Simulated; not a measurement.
# PdAu3, LDA: a self-consistent calculation at fixed positions

Program: an electronic-structure code (development build), plane waves with its own PAW datasets. The cell is a known structure type with other elements put in, at an estimated volume. It was generated, and needn't be a real material.

## Input

Lengths are in Å, energies in eV and positions fractional. Keys for the starting density, mixing and convergence are left out.

```yaml
crystal:
  lattice:
    - [4.00325003, 0.0, 0.0]
    - [0.0, 4.00325003, 0.0]
    - [0.0, 0.0, 4.00325003]
  atoms:
    - { symbol: Pd, position: [0.0, 0.0, 0.0] }
    - { symbol: Au, position: [0.0, 0.5, 0.5] }
    - { symbol: Au, position: [0.5, 0.0, 0.5] }
    - { symbol: Au, position: [0.5, 0.5, 0.0] }
kpoints:
  mp_grid: { grid: [5, 5, 5], shift: [0.0, 0.0, 0.0] }
magnetization:
  spin_polarized: false
scf:
  occupations: { method: fermi_dirac, width: 0.0102 }
  lower_state_search: "off"
hamiltonian:
  pseudopotentials: { kind: paw }
  xc: lda
basis:
  ecutwfc: 420
```

## Result

- Free energy: -45439.8234 eV per cell, -11359.9558 eV per atom (its zero depends on the PAW datasets)
- Energy extrapolated to zero smearing: -45439.8229 eV per cell
- Valence electrons: 75
- k-points at the start of the run: 10
- Spin: not polarised

Electrons near each atom are the smooth valence density's integral over a sphere (radii in Å: Pd 1.40, Au 1.40). The spheres may overlap, only waves up to 11 Å⁻¹ are summed, and the values aren't ionic charges.

| Atom | Electrons |
|---|---|
| Pd 1 | 17.34 |
| Au 2 | 17.94 |
| Au 3 | 17.94 |
| Au 4 | 17.94 |

Long-wave Fourier components of the smooth valence density, as its integral over the cell times exp(-iG·r), in electrons:

| h k l | d, Å | Re | Im |
|---|---|---|---|
| 0 0 1 | 4.003 | -0.32 | 0.00 |
| 0 1 0 | 4.003 | -0.32 | 0.00 |
| 1 0 0 | 4.003 | -0.32 | 0.00 |
| 1 1 1 | 2.311 | 35.3 | 0.00 |
| 1 1 -1 | 2.311 | 35.3 | 0.00 |
| 1 -1 1 | 2.311 | 35.3 | 0.00 |
| 1 -1 -1 | 2.311 | 35.3 | 0.00 |
| 0 0 2 | 2.002 | 28.6 | 0.00 |
| 0 2 0 | 2.002 | 28.6 | 0.00 |
| 2 0 0 | 2.002 | 28.6 | 0.00 |
| 0 1 2 | 1.790 | 0.42 | 0.00 |
| 0 1 -2 | 1.790 | 0.42 | 0.00 |
| 0 2 1 | 1.790 | 0.42 | 0.00 |
| 0 2 -1 | 1.790 | 0.42 | 0.00 |

This state isn't known to be the ground state.
